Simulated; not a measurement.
# FeO3La, PBE with on-site exact exchange: a self-consistent calculation at fixed positions

Program: an electronic-structure code (development build), plane waves with its own PAW datasets. The cell is strained, with displaced atoms. It was generated, and needn't be a real material.

## Input

Lengths are in Å, energies in eV and positions fractional. Keys for the starting density, mixing and convergence are left out.

```yaml
crystal:
  lattice:
    - [3.93687, -0.021992, -0.002425]
    - [-0.021992, 3.938946, 0.00234]
    - [-0.002425, 0.00234, 3.90697]
  atoms:
    - { symbol: Fe, position: [0.509347, 0.453282, 0.575103], spin: 4.0 }
    - { symbol: O, position: [0.556041, 0.493858, 0.012686] }
    - { symbol: O, position: [0.041268, 0.458733, 0.524813] }
    - { symbol: O, position: [0.504503, 0.005254, 0.574932] }
    - { symbol: La, position: [0.982132, 0.988966, 0.963482] }
kpoints:
  mp_grid: { grid: [5, 5, 5], shift: [0.0, 0.0, 0.5] }
magnetization:
  spin_polarized: true
scf:
  occupations: { method: fermi_dirac }
hamiltonian:
  pseudopotentials: { kind: paw }
  xc: pbe
  hubbard:
    projectors: all-electron-ortho-atomic
    sites: [{ species: Fe, l: d, exx: { coeff: 0.17 } }]
basis:
  ecutwfc: 420
```

## Result

- Free energy: -12430.7443 eV per cell, -2486.1489 eV per atom (its zero depends on the PAW datasets)
- Energy extrapolated to zero smearing: -12430.7236 eV per cell
- Valence electrons: 45
- k-points at the start of the run: 63
- Spin: collinear
- Total spin moment of the cell: about 4.7 μB

Electrons near each atom are the smooth valence density's integral over a sphere (radii in Å: Fe 1.40, O 0.95, La 1.40). The spheres may overlap, only waves up to 11 Å⁻¹ are summed, and the values aren't ionic charges. The spin moments are the program's own, from other spheres that don't overlap.

| Atom | Electrons | Spin moment, μB |
|---|---|---|
| Fe 1 | 16.96 | 3.45 |
| O 2 | 5.79 | 0.18 |
| O 3 | 5.73 | 0.17 |
| O 4 | 5.78 | 0.15 |
| La 5 | 8.19 | 0.01 |

Eigenvalues of the Hubbard occupation matrices (spin up; spin down):

- Fe 1 3d: 0.95 0.97 0.99 0.99 0.99; 0.14 0.14 0.23 0.24 0.25

Long-wave Fourier components of the smooth valence density, as the integral over the cell of the density times exp(-iG·r), in electrons:

| h k l | d, Å | Re | Im |
|---|---|---|---|
| 0 1 0 | 3.939 | -11.4 | -4.98 |
| 1 0 0 | 3.937 | -11.9 | 2.02 |
| 0 0 1 | 3.907 | -10.2 | 9.84 |
| 1 -1 0 | 2.800 | 9.54 | -3.07 |
| 0 1 1 | 2.776 | 10.1 | 1.85 |
| 1 0 -1 | 2.775 | 8.74 | 7.36 |
| 0 1 -1 | 2.772 | 6.91 | 6.26 |
| 1 0 1 | 2.771 | 8.43 | -2.75 |
| 1 1 0 | 2.769 | 9.30 | 2.05 |
| 1 -1 -1 | 2.278 | 2.88 | -2.26 |
| 1 -1 1 | 2.274 | 5.01 | 1.97 |
| 1 1 -1 | 2.259 | 5.35 | -5.02 |
| 1 1 1 | 2.259 | 2.84 | -0.69 |
| 0 2 0 | 1.969 | 16.6 | 6.23 |

This state isn't known to be the ground state.
